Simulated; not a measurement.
# O10La3Re2, a composed functional: a self-consistent calculation at fixed positions

Program: an electronic-structure code (development build), plane waves with its own PAW datasets. The cell matches entry 1530887 of the Crystallography Open Database, at 1.034 times its volume per atom.

## Input

Lengths are in Å, energies in eV and positions fractional. Keys for the starting density, mixing and convergence are left out.

```yaml
crystal:
  lattice:
    - [3.99485, 3.97715354, 0.0]
    - [3.99485, -3.97715354, 0.0]
    - [3.090672, 0.0, -6.49723092]
  atoms:
    - { symbol: O, position: [0.6754, 0.6754, 0.5267] }
    - { symbol: O, position: [0.3246, 0.3246, 0.4733] }
    - { symbol: O, position: [0.9037, 0.9037, 0.7189] }
    - { symbol: O, position: [0.0963, 0.0963, 0.2811] }
    - { symbol: La, position: [0.25651, 0.74349, 0.5] }
    - { symbol: La, position: [0.74349, 0.25651, 0.5] }
    - { symbol: O, position: [0.4013, 0.8717, 0.7878] }
    - { symbol: O, position: [0.1283, 0.5987, 0.2122] }
    - { symbol: O, position: [0.5987, 0.1283, 0.2122] }
    - { symbol: O, position: [0.8717, 0.4013, 0.7878] }
    - { symbol: La, position: [0.0, 0.0, 0.0] }
    - { symbol: Re, position: [0.63546, 0.63546, 0.82572] }
    - { symbol: Re, position: [0.36454, 0.36454, 0.17428] }
    - { symbol: O, position: [0.6455, 0.6455, 0.0978] }
    - { symbol: O, position: [0.3545, 0.3545, 0.9022] }
kpoints:
  mp_grid: { grid: [4, 4, 3], shift: [0.5, 0.5, 0.0] }
magnetization:
  spin_polarized: false
scf:
  occupations: { method: fermi_dirac }
  lower_state_search: "off"
hamiltonian:
  pseudopotentials: { kind: paw }
  xc: { exchange: rpbe, correlation: lda }
basis:
  ecutwfc: 420
```

## Result

- Free energy: -46696.2464 eV per cell, -3113.0831 eV per atom (its zero depends on the PAW datasets)
- Energy extrapolated to zero smearing: -46696.1818 eV per cell
- Valence electrons: 123
- k-points at the start of the run: 16
- Spin: not polarised

Electrons near each atom are the smooth valence density's integral over a sphere (radii in Å: O 0.95, La 1.40, Re 1.40). The spheres may overlap, only waves up to 11 Å⁻¹ are summed, and the values aren't ionic charges.

| Atom | Electrons |
|---|---|
| O 1 | 5.75 |
| O 2 | 5.75 |
| O 3 | 5.81 |
| O 4 | 5.81 |
| La 5 | 8.16 |
| La 6 | 8.16 |
| O 7 | 5.76 |
| O 8 | 5.76 |
| O 9 | 5.76 |
| O 10 | 5.76 |
| La 11 | 8.12 |
| Re 12 | 14.53 |
| Re 13 | 14.53 |
| O 14 | 5.75 |
| O 15 | 5.75 |

Long-wave Fourier components of the smooth valence density, as its integral over the cell times exp(-iG·r), in electrons:

| h k l | d, Å | Re | Im |
|---|---|---|---|
| 0 0 1 | 6.497 | 4.33 | 0.00 |
| 0 1 0 | 5.344 | -12.8 | 0.00 |
| 1 0 0 | 5.344 | -12.8 | 0.00 |
| 0 1 1 | 4.977 | -21.5 | 0.00 |
| 1 0 1 | 4.977 | -21.5 | 0.00 |
| 1 -1 0 | 3.977 | 25.4 | 0.00 |
| 1 1 1 | 3.957 | 19.4 | 0.00 |
| 1 1 0 | 3.607 | 5.65 | 0.00 |
| 0 1 -1 | 3.603 | 14.0 | 0.00 |
| 1 0 -1 | 3.603 | 14.0 | 0.00 |
| 1 -1 1 | 3.392 | 14.6 | 0.00 |
| 1 -1 -1 | 3.392 | 14.6 | 0.00 |
| 0 1 2 | 3.277 | -0.84 | 0.00 |
| 1 0 2 | 3.277 | -0.84 | 0.00 |

This state isn't known to be the ground state.
